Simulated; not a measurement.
# Lu2Sr2Cu2S6, a composed functional +U: a self-consistent calculation at fixed positions

Program: an electronic-structure code (development build), plane waves with its own PAW datasets. The cell is a slab in vacuum. It was generated, and needn't be a real material.

## Input

Lengths are in Å, energies in eV and positions fractional. Keys for the starting density, mixing and convergence are left out.

```yaml
crystal:
  lattice:
    - [10.127187, 0.0, 0.0]
    - [0.095799, -6.910968, 0.0]
    - [0.0, 0.0, 20.1511783]
  atoms:
    - { symbol: Lu, position: [0.995186, 0.080865, 0.48436387] }
    - { symbol: Lu, position: [0.505615, 0.06371, 0.49187247] }
    - { symbol: Sr, position: [0.749413, 0.557917, 0.44301311] }
    - { symbol: Sr, position: [0.238871, 0.626138, 0.53766197] }
    - { symbol: Cu, position: [0.750119, 0.234776, 0.57358399] }
    - { symbol: Cu, position: [0.250422, 0.118116, 0.57818844] }
    - { symbol: S, position: [0.917339, 0.430885, 0.55300138] }
    - { symbol: S, position: [0.447456, 0.733292, 0.42235968] }
    - { symbol: S, position: [0.060528, 0.727178, 0.42181156] }
    - { symbol: S, position: [0.557451, 0.431196, 0.55026647] }
    - { symbol: S, position: [0.755181, 0.946275, 0.50395931] }
    - { symbol: S, position: [0.249078, 0.222786, 0.47479807] }
kpoints:
  mp_grid: { grid: [2, 3, 1], shift: [0.0, 0.5, 0.0] }
magnetization:
  spin_polarized: false
scf:
  occupations: { method: cold, width: 0.0293 }
  lower_state_search: "off"
hamiltonian:
  pseudopotentials: { kind: paw }
  xc: { exchange: { slater: 0.47, pbe: 0.53 }, correlation: pbe }
  hubbard:
    projectors: all-electron-ortho-atomic
    sites: [{ species: Cu, l: d, u_eff: 5.15 }]
efield:
  axis: 3
  dipole_correction: true
  amplitude: 0.284
basis:
  ecutwfc: 420
```

## Result

- Free energy: -54549.2763 eV per cell, -4545.7730 eV per atom (its zero depends on the PAW datasets)
- Energy extrapolated to zero smearing: -54549.2743 eV per cell
- Valence electrons: 144
- k-points at the start of the run: 4
- Spin: not polarised

Electrons near each atom are the smooth valence density's integral over a sphere (radii in Å: Lu 1.40, Sr 1.40, Cu 1.40, S 1.32). The spheres may overlap, only waves up to 11 Å⁻¹ are summed, and the values aren't ionic charges.

| Atom | Electrons |
|---|---|
| Lu 1 | 22.68 |
| Lu 2 | 22.69 |
| Sr 3 | 7.98 |
| Sr 4 | 7.93 |
| Cu 5 | 18.53 |
| Cu 6 | 18.31 |
| S 7 | 5.23 |
| S 8 | 5.09 |
| S 9 | 5.10 |
| S 10 | 5.15 |
| S 11 | 5.33 |
| S 12 | 5.27 |

Eigenvalues of the Hubbard occupation matrices (for one spin):

- Cu 5 3d: 0.96 0.99 0.99 0.99 0.99
- Cu 6 3d: 0.97 0.99 0.99 1.00 1.00

Long-wave Fourier components of the smooth valence density, as its integral over the cell times exp(-iG·r), in electrons:

| h k l | d, Å | Re | Im |
|---|---|---|---|
| 0 0 1 | 20.151 | -135 | 9.76 |
| 1 0 0 | 10.126 | 0.27 | 2.42 |
| 0 0 2 | 10.076 | 110 | -17.0 |
| 1 0 1 | 9.048 | 0.72 | -3.61 |
| 1 0 -1 | 9.048 | -1.08 | -1.67 |
| 1 0 2 | 7.142 | -1.81 | 5.00 |
| 1 0 -2 | 7.142 | 1.63 | 1.22 |
| 0 1 0 | 6.911 | 37.1 | -38.1 |
| 0 0 3 | 6.717 | -76.0 | 19.6 |
| 0 1 1 | 6.537 | -18.9 | 38.6 |
| 0 1 -1 | 6.537 | -53.8 | 33.2 |
| 1 1 0 | 5.745 | 6.40 | -12.9 |
| 0 1 2 | 5.699 | 4.68 | -33.7 |
| 0 1 -2 | 5.699 | 63.9 | -25.9 |

This state isn't known to be the ground state.
